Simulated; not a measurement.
# KF3Cu, r2SCAN50: a self-consistent calculation at fixed positions

Program: an electronic-structure code (development build), plane waves with its own PAW datasets. The cell is a known structure type with other elements put in, at an estimated volume. It was generated, and needn't be a real material.

## Input

Lengths are in Å, energies in eV and positions fractional. Keys for the starting density, mixing and convergence are left out.

```yaml
crystal:
  lattice:
    - [4.137787, 0.0, 0.0]
    - [0.0, 4.137787, 0.0]
    - [0.0, 0.0, 4.137787]
  atoms:
    - { symbol: K, position: [0.0, 0.0, 0.0] }
    - { symbol: F, position: [0.0, 0.5, 0.5] }
    - { symbol: F, position: [0.5, 0.0, 0.5] }
    - { symbol: F, position: [0.5, 0.5, 0.0] }
    - { symbol: Cu, position: [0.5, 0.5, 0.5], spin: 1.0 }
kpoints:
  mp_grid: { grid: [4, 4, 4], shift: [0, 0, 0] }
magnetization:
  spin_polarized: true
scf:
  occupations: { method: fermi_dirac, width: 0.0546 }
hamiltonian:
  pseudopotentials: { kind: paw }
  xc: r2scan50
basis:
  ecutwfc: 500
```

## Result

- Free energy: -10600.3836 eV per cell, -2120.0767 eV per atom (its zero depends on the PAW datasets)
- Energy extrapolated to zero smearing: -10600.3836 eV per cell
- Valence electrons: 49
- k-points at the start of the run: 10
- Spin: collinear
- Total spin moment of the cell: about 1.0 μB

Electrons near each atom are the smooth valence density's integral over a sphere (radii in Å: K 1.40, F 0.96, Cu 1.40). The spheres may overlap, only waves up to 11 Å⁻¹ are summed, and the values aren't ionic charges. The spin moments are the program's own, from other spheres that don't overlap.

| Atom | Electrons | Spin moment, μB |
|---|---|---|
| K 1 | 7.81 | 0.00 |
| F 2 | 6.79 | 0.01 |
| F 3 | 6.78 | 0.05 |
| F 4 | 6.79 | 0.01 |
| Cu 5 | 18.22 | 0.93 |

Long-wave Fourier components of the smooth valence density, as the integral over the cell of the density times exp(-iG·r), in electrons:

| h k l | d, Å | Re | Im |
|---|---|---|---|
| 0 0 1 | 4.138 | -15.9 | 0.00 |
| 0 1 0 | 4.138 | -16.0 | 0.00 |
| 1 0 0 | 4.138 | -15.9 | 0.00 |
| 0 1 1 | 2.926 | 13.6 | 0.00 |
| 0 1 -1 | 2.926 | 13.6 | 0.00 |
| 1 0 1 | 2.926 | 13.5 | 0.00 |
| 1 0 -1 | 2.926 | 13.5 | 0.00 |
| 1 1 0 | 2.926 | 13.6 | 0.00 |
| 1 -1 0 | 2.926 | 13.6 | 0.00 |
| 1 1 1 | 2.389 | 5.44 | 0.00 |
| 1 1 -1 | 2.389 | 5.44 | 0.00 |
| 1 -1 1 | 2.389 | 5.44 | 0.00 |
| 1 -1 -1 | 2.389 | 5.44 | 0.00 |
| 0 0 2 | 2.069 | 27.3 | 0.00 |

This state isn't known to be the ground state.
